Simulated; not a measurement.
# WFeBa2O6, a composed functional: a self-consistent calculation at fixed positions

Program: an electronic-structure code (development build), plane waves with its own PAW datasets. The cell is strained, with displaced atoms. It was generated, and needn't be a real material.

## Input

Lengths are in Å, energies in eV and positions fractional. Keys for the starting density, mixing and convergence are left out.

```yaml
crystal:
  lattice:
    - [-2.852193, 2.868114, 4.009845]
    - [2.86805, -2.846192, 4.005549]
    - [2.849257, 2.843256, -3.994318]
  atoms:
    - { symbol: W, position: [0.030466, 0.040967, 0.032503] }
    - { symbol: Fe, position: [0.474989, 0.47122, 0.992879] }
    - { symbol: Ba, position: [0.765524, 0.258698, 0.521861] }
    - { symbol: Ba, position: [0.247201, 0.765397, 0.495803] }
    - { symbol: O, position: [0.244068, 0.246444, 0.482464] }
    - { symbol: O, position: [0.235553, 0.775017, 0.008085] }
    - { symbol: O, position: [0.77955, 0.797544, 0.549979] }
    - { symbol: O, position: [0.768105, 0.231654, 0.985728] }
    - { symbol: O, position: [0.248527, 0.245494, 0.02153] }
    - { symbol: O, position: [0.775418, 0.780077, 0.037582] }
kpoints:
  mp_grid: { grid: [2, 2, 3], shift: [0, 0, 0] }
magnetization:
  spin_polarized: false
scf:
  occupations: { method: fermi_dirac, width: 0.0751 }
hamiltonian:
  pseudopotentials: { kind: paw }
  xc:
    exchange: pbe
    correlation: pbe
    exx: { coeff: 0.314, omega: 0.131 }
basis:
  ecutwfc: 420
```

## Result

The hybrid ran on the mesh above. Its free energy and density were then corrected to a 4×4×5 mesh, by adding the change that a PBE run showed between the two meshes.

- Free energy: -30186.2601 eV per cell, -3018.6260 eV per atom (its zero depends on the PAW datasets)
- Valence electrons: 86
- k-points at the start of the run: 8
- Spin: not polarised

Electrons near each atom are the smooth valence density's integral over a sphere (radii in Å: W 1.40, Fe 1.40, Ba 1.40, O 0.95). The spheres may overlap, only waves up to 11 Å⁻¹ are summed, and the values aren't ionic charges.

| Atom | Electrons |
|---|---|
| W 1 | 14.04 |
| Fe 2 | 15.53 |
| Ba 3 | 7.40 |
| Ba 4 | 7.40 |
| O 5 | 5.86 |
| O 6 | 5.79 |
| O 7 | 5.77 |
| O 8 | 5.84 |
| O 9 | 5.97 |
| O 10 | 5.71 |

Long-wave Fourier components of the smooth valence density, as its integral over the cell times exp(-iG·r), in electrons:

| h k l | d, Å | Re | Im |
|---|---|---|---|
| 1 0 0 | 4.663 | 0.47 | -4.03 |
| 0 1 0 | 4.663 | 1.09 | -5.12 |
| 1 0 -1 | 4.646 | 0.22 | -1.32 |
| 0 1 -1 | 4.639 | -2.73 | -2.21 |
| 1 -1 0 | 4.043 | 22.3 | 0.55 |
| 0 0 1 | 4.038 | 21.9 | -1.37 |
| 1 1 -1 | 4.008 | 21.1 | 0.14 |
| 1 -1 -1 | 2.859 | 15.5 | 1.93 |
| 1 -1 1 | 2.856 | 15.1 | -2.31 |
| 1 1 0 | 2.854 | 14.5 | 2.90 |
| 2 0 -1 | 2.848 | 15.0 | 1.24 |
| 0 2 -1 | 2.845 | 14.2 | -0.39 |
| 1 1 -2 | 2.835 | 14.8 | -0.02 |
| 0 1 1 | 2.439 | -4.61 | -4.43 |

This state isn't known to be the ground state.
